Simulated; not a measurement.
# Cl6Br2SbI3, LDA: a self-consistent calculation at fixed positions

Program: an electronic-structure code (development build), plane waves with its own PAW datasets. The cell is strained, with displaced atoms. It was generated, and needn't be a real material.

## Input

Lengths are in Å, energies in eV and positions fractional. Keys for the starting density, mixing and convergence are left out.

```yaml
crystal:
  lattice:
    - [7.295967, 0.028412, -0.031647]
    - [1.167283, 7.315679, -0.036256]
    - [0.934198, 0.102117, 7.582954]
  atoms:
    - { symbol: Cl, position: [0.717128, 0.71081, 0.414776] }
    - { symbol: Cl, position: [0.293556, 0.310987, 0.563189] }
    - { symbol: Cl, position: [0.838641, 0.213203, 0.494488] }
    - { symbol: Cl, position: [0.180493, 0.797228, 0.466367] }
    - { symbol: Br, position: [0.472915, 0.236632, 0.919708] }
    - { symbol: Br, position: [0.516331, 0.753573, 0.091714] }
    - { symbol: Sb, position: [0.953864, 0.503803, 0.476997] }
    - { symbol: I, position: [0.670035, 0.236775, 0.148883] }
    - { symbol: I, position: [0.331454, 0.767235, 0.831921] }
    - { symbol: I, position: [0.025616, 0.015217, 0.013096] }
    - { symbol: Cl, position: [0.095528, 0.450018, 0.195348] }
    - { symbol: Cl, position: [0.919312, 0.52602, 0.782948] }
kpoints:
  mp_grid: { grid: [3, 3, 3], shift: [0.0, 0.5, 0.5] }
magnetization:
  spin_polarized: false
scf:
  occupations: { method: fermi_dirac }
  lower_state_search: "off"
hamiltonian:
  pseudopotentials: { kind: paw }
  xc: lda
basis:
  ecutwfc: 420
```

## Result

- Free energy: -40057.8498 eV per cell, -3338.1542 eV per atom (its zero depends on the PAW datasets)
- Energy extrapolated to zero smearing: -40057.8291 eV per cell
- Valence electrons: 122
- k-points at the start of the run: 14
- Spin: not polarised

Electrons near each atom are the smooth valence density's integral over a sphere (radii in Å: Cl 1.28, Br 1.40, Sb 1.40, I 1.40). The spheres may overlap, only waves up to 11 Å⁻¹ are summed, and the values aren't ionic charges.

| Atom | Electrons |
|---|---|
| Cl 1 | 6.24 |
| Cl 2 | 6.06 |
| Cl 3 | 6.12 |
| Cl 4 | 6.03 |
| Br 5 | 6.04 |
| Br 6 | 5.98 |
| Sb 7 | 13.24 |
| I 8 | 15.02 |
| I 9 | 14.93 |
| I 10 | 14.98 |
| Cl 11 | 6.19 |
| Cl 12 | 6.16 |

Long-wave Fourier components of the smooth valence density, as its integral over the cell times exp(-iG·r), in electrons:

| h k l | d, Å | Re | Im |
|---|---|---|---|
| 0 0 1 | 7.587 | 8.89 | -4.58 |
| 0 1 0 | 7.311 | -7.07 | -1.95 |
| 1 0 0 | 7.152 | 14.6 | 0.00 |
| 1 1 0 | 5.576 | 13.9 | -7.64 |
| 1 0 1 | 5.532 | 5.51 | -7.67 |
| 0 1 1 | 5.288 | 10.3 | -2.95 |
| 0 1 -1 | 5.242 | 39.5 | -3.33 |
| 1 0 -1 | 4.929 | -32.6 | -1.24 |
| 1 -1 0 | 4.748 | -25.5 | -3.20 |
| 1 1 1 | 4.715 | 37.0 | 0.37 |
| 1 1 -1 | 4.300 | 20.4 | 0.11 |
| 1 -1 1 | 4.160 | 8.45 | 0.91 |
| 1 -1 -1 | 3.903 | 6.29 | 2.76 |
| 0 0 2 | 3.794 | 21.9 | 1.29 |

This state isn't known to be the ground state.
